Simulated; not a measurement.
# Y6Ag6Mg5, a composed functional: a self-consistent calculation at fixed positions

Program: an electronic-structure code (development build), plane waves with its own PAW datasets. The cell is a crystal's, with a point defect. It was generated, and needn't be a real material.

## Input

Lengths are in Å, energies in eV and positions fractional. Keys for the starting density, mixing and convergence are left out.

```yaml
crystal:
  lattice:
    - [3.643562, 6.724628, -0.056452]
    - [-3.705798, 6.760561, -0.032138]
    - [-0.026266, -0.055253, 8.427226]
  atoms:
    - { symbol: "Y", position: [0.593552, 0.411975, 0.238648] }
    - { symbol: "Y", position: [0.576282, 0.430444, 0.757496] }
    - { symbol: "Y", position: [0.401375, 0.00266, 0.239887] }
    - { symbol: "Y", position: [0.401976, 0.008712, 0.752483] }
    - { symbol: "Y", position: [0.985849, 0.623849, 0.240173] }
    - { symbol: "Y", position: [0.001244, 0.594499, 0.741246] }
    - { symbol: Ag, position: [0.333575, 0.32301, 0.993579] }
    - { symbol: Ag, position: [0.319254, 0.335057, 0.514162] }
    - { symbol: Ag, position: [0.677497, 0.662487, 0.010858] }
    - { symbol: Ag, position: [0.672359, 0.665957, 0.501693] }
    - { symbol: Ag, position: [0.999595, 0.007755, 0.259482] }
    - { symbol: Ag, position: [0.012036, 0.993635, 0.760825] }
    - { symbol: Mg, position: [0.238903, 0.75265, 0.005143] }
    - { symbol: Mg, position: [0.227416, 0.753525, 0.498038] }
    - { symbol: Mg, position: [0.759254, 0.005578, 0.990684] }
    - { symbol: Mg, position: [0.756068, 0.989203, 0.495832] }
    - { symbol: Mg, position: [0.010245, 0.237424, 0.501356] }
kpoints:
  mp_grid: { grid: [3, 3, 2], shift: [0.5, 0.5, 0.0] }
magnetization:
  spin_polarized: false
scf:
  occupations: { method: cold, width: 0.0404 }
  lower_state_search: "off"
hamiltonian:
  pseudopotentials: { kind: paw }
  xc: { exchange: { rpbe: 0.78, b88: 0.22 }, correlation: pbe }
basis:
  ecutwfc: 420
```

## Result

- Free energy: -78382.4992 eV per cell, -4610.7352 eV per atom (its zero depends on the PAW datasets)
- Energy extrapolated to zero smearing: -78382.4979 eV per cell
- Valence electrons: 230
- k-points at the start of the run: 10
- Spin: not polarised

Electrons near each atom are the smooth valence density's integral over a sphere (radii in Å: Y 1.40, Ag 1.40, Mg 1.40). The spheres may overlap, only waves up to 11 Å⁻¹ are summed, and the values aren't ionic charges.

| Atom | Electrons |
|---|---|
| Y 1 | 8.75 |
| Y 2 | 8.75 |
| Y 3 | 8.76 |
| Y 4 | 8.79 |
| Y 5 | 8.80 |
| Y 6 | 8.80 |
| Ag 7 | 18.15 |
| Ag 8 | 18.15 |
| Ag 9 | 18.14 |
| Ag 10 | 18.13 |
| Ag 11 | 18.21 |
| Ag 12 | 18.16 |
| Mg 13 | 9.03 |
| Mg 14 | 9.02 |
| Mg 15 | 9.01 |
| Mg 16 | 8.98 |
| Mg 17 | 9.01 |

Long-wave Fourier components of the smooth valence density, as the integral over the cell of the density times exp(-iG·r), in electrons:

| h k l | d, Å | Re | Im |
|---|---|---|---|
| 0 0 1 | 8.427 | -7.27 | 1.29 |
| 1 1 0 | 6.742 | 4.05 | 8.83 |
| 0 1 0 | 6.479 | 7.76 | 10.7 |
| 1 0 0 | 6.427 | 2.56 | -2.16 |
| 1 1 -1 | 5.298 | 4.17 | 9.68 |
| 1 1 1 | 5.231 | -0.96 | 6.33 |
| 1 0 -1 | 5.140 | -15.9 | 2.40 |
| 0 1 -1 | 5.138 | -2.34 | 8.20 |
| 0 1 1 | 5.135 | 2.38 | 4.86 |
| 1 0 1 | 5.081 | -6.05 | 0.43 |
| 0 0 2 | 4.213 | 28.3 | -1.81 |
| 1 2 0 | 3.851 | 58.9 | 6.05 |
| 2 1 0 | 3.818 | 57.2 | 3.23 |
| 1 -1 0 | 3.675 | 59.5 | -8.00 |

This state isn't known to be the ground state.
